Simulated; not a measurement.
# In3Rh3Dy3, PBE: a self-consistent calculation at fixed positions

Program: an electronic-structure code (development build), plane waves with its own PAW datasets. The cell matches entry 1524355 of the Crystallography Open Database, at 0.990 times its volume per atom.

## Input

Lengths are in Å, energies in eV and positions fractional. Keys for the starting density, mixing and convergence are left out.

```yaml
crystal:
  lattice:
    - [7.445629, 0.0, 0.0]
    - [-3.722814, 6.448104, 0.0]
    - [0.0, 0.0, 3.868338]
  atoms:
    - { symbol: In, position: [0.245, 0.0, 0.0] }
    - { symbol: In, position: [0.755, 0.755, 0.0] }
    - { symbol: In, position: [0.0, 0.245, 0.0] }
    - { symbol: Rh, position: [0.0, 0.0, 0.5] }
    - { symbol: Rh, position: [0.3333, 0.6667, 0.0] }
    - { symbol: Rh, position: [0.6667, 0.3333, 0.0] }
    - { symbol: Dy, position: [0.585, 0.0, 0.5] }
    - { symbol: Dy, position: [0.415, 0.415, 0.5] }
    - { symbol: Dy, position: [0.0, 0.585, 0.5] }
kpoints:
  mp_grid: { grid: [3, 3, 5], shift: [0.0, 0.0, 0.5] }
magnetization:
  spin_polarized: false
scf:
  occupations: { method: fermi_dirac }
  lower_state_search: "off"
hamiltonian:
  pseudopotentials: { kind: paw }
  xc: pbe
basis:
  ecutwfc: 420
```

## Result

- Free energy: -67813.5633 eV per cell, -7534.8404 eV per atom (its zero depends on the PAW datasets)
- Energy extrapolated to zero smearing: -67812.4071 eV per cell
- Valence electrons: 150
- k-points at the start of the run: 12
- Spin: not polarised

Electrons near each atom are the smooth valence density's integral over a sphere (radii in Å: In 1.40, Rh 1.40, Dy 1.40). The spheres may overlap, only waves up to 11 Å⁻¹ are summed, and the values aren't ionic charges.

| Atom | Electrons |
|---|---|
| In 1 | 11.68 |
| In 2 | 11.67 |
| In 3 | 11.68 |
| Rh 4 | 16.50 |
| Rh 5 | 16.27 |
| Rh 6 | 16.27 |
| Dy 7 | 17.96 |
| Dy 8 | 17.96 |
| Dy 9 | 17.96 |

Long-wave Fourier components of the smooth valence density, as its integral over the cell times exp(-iG·r), in electrons:

| h k l | d, Å | Re | Im |
|---|---|---|---|
| 0 1 0 | 6.448 | -0.75 | 0.00 |
| 1 0 0 | 6.448 | -0.75 | 0.00 |
| 1 -1 0 | 6.448 | -0.76 | 0.00 |
| 0 0 1 | 3.868 | -4.09 | 0.00 |
| 1 1 0 | 3.723 | 11.3 | 10.1 |
| 1 -2 0 | 3.723 | 11.3 | 10.1 |
| 2 -1 0 | 3.723 | 11.3 | -10.1 |
| 0 1 1 | 3.317 | -4.82 | 0.00 |
| 0 1 -1 | 3.317 | -4.82 | 0.00 |
| 1 0 1 | 3.317 | -4.82 | 0.00 |
| 1 0 -1 | 3.317 | -4.82 | 0.00 |
| 1 -1 1 | 3.317 | -4.84 | 0.00 |
| 1 -1 -1 | 3.317 | -4.84 | 0.00 |
| 0 2 0 | 3.224 | 18.1 | 0.00 |

This state isn't known to be the ground state.
